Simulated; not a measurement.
# Se2LaCs, a composed functional: a self-consistent calculation at fixed positions

Program: an electronic-structure code (development build), plane waves with its own PAW datasets. The cell is a known structure type with other elements put in, then strained and with its atoms displaced. It was generated, and needn't be a real material.

## Input

Lengths are in Å, energies in eV and positions fractional. Keys for the starting density, mixing and convergence are left out.

```yaml
crystal:
  lattice:
    - [2.13927, 3.761409, 0.061233]
    - [-2.088478, 3.732083, 0.028836]
    - [0.042736, -2.402059, 7.851039]
  atoms:
    - { symbol: Se, position: [0.215102, 0.242348, 0.6894] }
    - { symbol: Se, position: [0.789009, 0.762155, 0.297921] }
    - { symbol: La, position: [0.526829, 0.462444, 0.480881] }
    - { symbol: Cs, position: [0.97603, 0.977385, 0.992142] }
kpoints:
  mp_grid: { grid: [5, 5, 3], shift: [0.0, 0.0, 0.0] }
magnetization:
  spin_polarized: false
scf:
  occupations: { method: fermi_dirac }
  lower_state_search: "off"
hamiltonian:
  pseudopotentials: { kind: paw }
  xc: { exchange: r2scan, correlation: pbe }
basis:
  ecutwfc: 500
```

## Result

- Free energy: -22912.7678 eV per cell, -5728.1919 eV per atom (its zero depends on the PAW datasets)
- Energy extrapolated to zero smearing: -22912.7678 eV per cell
- Valence electrons: 52
- k-points at the start of the run: 38
- Spin: not polarised

Electrons near each atom are the smooth valence density's integral over a sphere (radii in Å: Se 1.40, La 1.40, Cs 1.40). The spheres may overlap, only waves up to 11 Å⁻¹ are summed, and the values aren't ionic charges.

| Atom | Electrons |
|---|---|
| Se 1 | 15.21 |
| Se 2 | 15.30 |
| La 3 | 8.21 |
| Cs 4 | 6.73 |

Long-wave Fourier components of the smooth valence density, as its integral over the cell times exp(-iG·r), in electrons:

| h k l | d, Å | Re | Im |
|---|---|---|---|
| 0 0 1 | 7.879 | -11.8 | -1.10 |
| 0 0 2 | 3.939 | -9.62 | 0.25 |
| 1 1 -1 | 3.686 | -0.05 | 1.21 |
| 1 0 0 | 3.672 | 4.66 | 1.47 |
| 0 1 0 | 3.617 | 0.58 | -0.67 |
| 1 1 0 | 3.596 | -14.3 | 2.16 |
| 1 0 -1 | 3.509 | -15.2 | 0.22 |
| 0 1 -1 | 3.498 | -14.2 | 2.21 |
| 1 0 1 | 3.174 | 26.8 | 0.96 |
| 1 1 -2 | 3.130 | 28.3 | -2.34 |
| 0 1 1 | 3.110 | 27.8 | 2.59 |
| 1 1 1 | 2.971 | 11.8 | 0.41 |
| 0 1 -2 | 2.896 | 11.4 | -1.05 |
| 1 0 -2 | 2.880 | 8.56 | 0.78 |

This state isn't known to be the ground state.
